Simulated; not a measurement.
# Ge8Sm4Li4, r2SCAN: a self-consistent calculation at fixed positions

Program: an electronic-structure code (development build), plane waves with its own PAW datasets. The cell is disordered. It was generated, and needn't be a real material.

## Input

Lengths are in Å, energies in eV and positions fractional. Keys for the starting density, mixing and convergence are left out.

```yaml
crystal:
  lattice:
    - [7.848216, 0.249389, -0.313818]
    - [-0.533843, 6.287281, 1.159763]
    - [0.681514, -0.062877, 6.938791]
  atoms:
    - { symbol: Ge, position: [0.770983, 0.640662, 0.13497] }
    - { symbol: Ge, position: [0.814698, 0.050766, 0.06748] }
    - { symbol: Ge, position: [0.335391, 0.954114, 0.997588] }
    - { symbol: Ge, position: [0.716881, 0.379853, 0.607093] }
    - { symbol: Ge, position: [0.75349, 0.002948, 0.555493] }
    - { symbol: Ge, position: [0.490954, 0.295357, 0.864239] }
    - { symbol: Ge, position: [0.923512, 0.753264, 0.402401] }
    - { symbol: Ge, position: [0.601483, 0.702806, 0.437922] }
    - { symbol: Sm, position: [0.009459, 0.428701, 0.833994] }
    - { symbol: Sm, position: [0.10097, 0.959378, 0.690304] }
    - { symbol: Sm, position: [0.993, 0.326125, 0.319659] }
    - { symbol: Sm, position: [0.547698, 0.249746, 0.27579] }
    - { symbol: Li, position: [0.29481, 0.384669, 0.54863] }
    - { symbol: Li, position: [0.618773, 0.847638, 0.878541] }
    - { symbol: Li, position: [0.317212, 0.844308, 0.357916] }
    - { symbol: Li, position: [0.363598, 0.645183, 0.776164] }
kpoints:
  mp_grid: { grid: [3, 3, 3], shift: [0.5, 0.0, 0.5] }
magnetization:
  spin_polarized: false
scf:
  occupations: { method: fermi_dirac }
  lower_state_search: standard
hamiltonian:
  pseudopotentials: { kind: paw }
  xc: r2scan
basis:
  ecutwfc: 500
```

## Result

- Free energy: -68255.9045 eV per cell, -4265.9940 eV per atom (its zero depends on the PAW datasets)
- Energy extrapolated to zero smearing: -68255.5969 eV per cell
- Valence electrons: 188
- k-points at the start of the run: 14
- Spin: not polarised

Electrons near each atom are the smooth valence density's integral over a sphere (radii in Å: Ge 1.40, Sm 1.40, Li 1.40). The spheres may overlap, only waves up to 11 Å⁻¹ are summed, and the values aren't ionic charges.

| Atom | Electrons |
|---|---|
| Ge 1 | 13.15 |
| Ge 2 | 12.91 |
| Ge 3 | 12.94 |
| Ge 4 | 13.25 |
| Ge 5 | 13.24 |
| Ge 6 | 13.02 |
| Ge 7 | 13.15 |
| Ge 8 | 13.17 |
| Sm 9 | 13.78 |
| Sm 10 | 13.79 |
| Sm 11 | 13.83 |
| Sm 12 | 13.75 |
| Li 13 | 2.77 |
| Li 14 | 2.98 |
| Li 15 | 2.81 |
| Li 16 | 2.83 |

Long-wave Fourier components of the smooth valence density, as its integral over the cell times exp(-iG·r), in electrons:

| h k l | d, Å | Re | Im |
|---|---|---|---|
| 1 0 0 | 7.826 | 6.56 | 43.1 |
| 0 0 1 | 6.863 | -11.0 | -3.14 |
| 0 1 0 | 6.314 | 6.87 | -10.3 |
| 1 0 1 | 5.344 | 12.3 | -16.6 |
| 1 -1 0 | 5.091 | 0.17 | -17.2 |
| 0 1 1 | 5.089 | 16.4 | -7.37 |
| 1 0 -1 | 4.994 | -27.8 | -20.6 |
| 1 1 0 | 4.755 | -2.42 | -1.93 |
| 0 1 -1 | 4.303 | -1.86 | -12.7 |
| 1 -1 -1 | 4.277 | -15.9 | -1.56 |
| 1 1 1 | 4.256 | -9.37 | 14.4 |
| 1 -1 1 | 3.923 | -9.82 | -11.7 |
| 2 0 0 | 3.913 | 5.86 | 2.57 |
| 1 1 -1 | 3.635 | -7.98 | -19.5 |

This state isn't known to be the ground state.
